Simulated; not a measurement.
# SrPt3Al2, a composed functional: a self-consistent calculation at fixed positions

Program: an electronic-structure code (development build), plane waves with its own PAW datasets. The cell is strained, with displaced atoms. It was generated, and needn't be a real material.

## Input

Lengths are in Å, energies in eV and positions fractional. Keys for the starting density, mixing and convergence are left out.

```yaml
crystal:
  lattice:
    - [5.642148, -0.022348, 0.018744]
    - [-2.840428, 4.942361, -0.014018]
    - [0.012889, -0.003689, 3.884551]
  atoms:
    - { symbol: Sr, position: [0.985955, 0.998688, 0.023459] }
    - { symbol: Pt, position: [0.504186, 0.003458, 0.505779] }
    - { symbol: Pt, position: [0.491934, 0.509682, 0.511528] }
    - { symbol: Pt, position: [0.988529, 0.478386, 0.508974] }
    - { symbol: Al, position: [0.666618, 0.36033, 0.993156] }
    - { symbol: Al, position: [0.34714, 0.677994, 0.000108] }
kpoints:
  mp_grid: { grid: [4, 4, 5], shift: [0.0, 0.0, 0.0] }
magnetization:
  spin_polarized: false
scf:
  occupations: { method: fermi_dirac }
  lower_state_search: "off"
hamiltonian:
  pseudopotentials: { kind: paw }
  xc: { exchange: rpw86, correlation: lyp }
basis:
  ecutwfc: 420
```

## Result

- Free energy: -42445.5036 eV per cell, -7074.2506 eV per atom (its zero depends on the PAW datasets)
- Energy extrapolated to zero smearing: -42445.4754 eV per cell
- Valence electrons: 70
- k-points at the start of the run: 42
- Spin: not polarised

Electrons near each atom are the smooth valence density's integral over a sphere (radii in Å: Sr 1.40, Pt 1.40, Al 1.40). The spheres may overlap, only waves up to 11 Å⁻¹ are summed, and the values aren't ionic charges.

| Atom | Electrons |
|---|---|
| Sr 1 | 8.10 |
| Pt 2 | 17.15 |
| Pt 3 | 17.22 |
| Pt 4 | 17.17 |
| Al 5 | 2.62 |
| Al 6 | 2.64 |

Long-wave Fourier components of the smooth valence density, as its integral over the cell times exp(-iG·r), in electrons:

| h k l | d, Å | Re | Im |
|---|---|---|---|
| 0 1 0 | 4.931 | -9.31 | -1.15 |
| 1 -1 0 | 4.914 | -9.15 | 3.13 |
| 1 0 0 | 4.881 | -9.47 | 1.42 |
| 0 0 1 | 3.885 | -31.3 | 1.36 |
| 1 -1 1 | 3.057 | 15.2 | -2.57 |
| 0 1 -1 | 3.054 | 14.8 | 2.92 |
| 0 1 1 | 3.049 | 15.0 | -0.58 |
| 1 0 1 | 3.046 | 15.0 | -1.38 |
| 1 -1 -1 | 3.037 | 15.2 | -0.70 |
| 1 0 -1 | 3.032 | 14.9 | 1.19 |
| 1 -2 0 | 2.850 | -5.41 | -3.50 |
| 1 1 0 | 2.831 | -5.11 | -1.51 |
| 2 -1 0 | 2.821 | -5.25 | -1.33 |
| 0 2 0 | 2.466 | 29.2 | 1.00 |

This state isn't known to be the ground state.
